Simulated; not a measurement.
# I2Sm2O2, HSE06: a self-consistent calculation at fixed positions

Program: an electronic-structure code (development build), plane waves with its own PAW datasets. The cell is a known structure type with other elements put in, at an estimated volume. It was generated, and needn't be a real material.

## Input

Lengths are in Å, energies in eV and positions fractional. Keys for the starting density, mixing and convergence are left out.

```yaml
crystal:
  lattice:
    - [3.948802, 0.0, 0.0]
    - [0.0, 3.948802, 0.0]
    - [0.0, 0.0, 9.311737]
  atoms:
    - { symbol: I, position: [0.0, 0.5, 0.68] }
    - { symbol: I, position: [0.5, 0.0, 0.32] }
    - { symbol: Sm, position: [0.0, 0.5, 0.125], spin: 5.0 }
    - { symbol: Sm, position: [0.5, 0.0, 0.875], spin: -5.0 }
    - { symbol: O, position: [0.0, 0.0, 0.0] }
    - { symbol: O, position: [0.5, 0.5, 0.0] }
kpoints:
  mp_grid: { grid: [5, 5, 2], shift: [0, 0, 0] }
magnetization:
  spin_polarized: true
scf:
  occupations: { method: gaussian, width: 0.019 }
hamiltonian:
  pseudopotentials: { kind: paw }
  xc: hse06
basis:
  ecutwfc: 420
```

## Result

- Free energy: -32673.6261 eV per cell, -5445.6044 eV per atom (its zero depends on the PAW datasets)
- Energy extrapolated to zero smearing: -32673.6261 eV per cell
- Valence electrons: 78
- k-points at the start of the run: 12
- Spin: collinear
- Total spin moment of the cell: about 0.0 μB

Electrons near each atom are the smooth valence density's integral over a sphere (radii in Å: I 1.40, Sm 1.40, O 0.95). The spheres may overlap, only waves up to 11 Å⁻¹ are summed, and the values aren't ionic charges. The spin moments are the program's own, from other spheres that don't overlap.

| Atom | Electrons | Spin moment, μB |
|---|---|---|
| I 1 | 15.18 | 0.01 |
| I 2 | 15.18 | -0.01 |
| Sm 3 | 13.66 | 4.88 |
| Sm 4 | 13.66 | -4.88 |
| O 5 | 5.78 | 0.00 |
| O 6 | 5.78 | 0.00 |

Long-wave Fourier components of the smooth valence density, as its integral over the cell times exp(-iG·r), in electrons:

| h k l | d, Å | Re | Im |
|---|---|---|---|
| 0 0 1 | 9.312 | 18.9 | 0.00 |
| 0 0 2 | 4.656 | -6.10 | 0.00 |
| 0 1 1 | 3.635 | 0.00 | -7.09 |
| 0 1 -1 | 3.635 | 0.00 | 7.09 |
| 1 0 1 | 3.635 | 0.00 | 7.08 |
| 1 0 -1 | 3.635 | 0.00 | -7.08 |
| 0 0 3 | 3.104 | 16.9 | 0.00 |
| 0 1 2 | 3.011 | 0.00 | 32.9 |
| 0 1 -2 | 3.011 | 0.00 | -32.9 |
| 1 0 2 | 3.011 | 0.00 | -32.9 |
| 1 0 -2 | 3.011 | 0.00 | 32.9 |
| 1 1 0 | 2.792 | -26.1 | -0.01 |
| 1 -1 0 | 2.792 | -26.1 | 0.01 |
| 1 1 1 | 2.675 | 5.37 | -0.01 |

This state isn't known to be the ground state. A hybrid can settle in a wrong state on a partly filled d or f shell, so these values are doubtful.
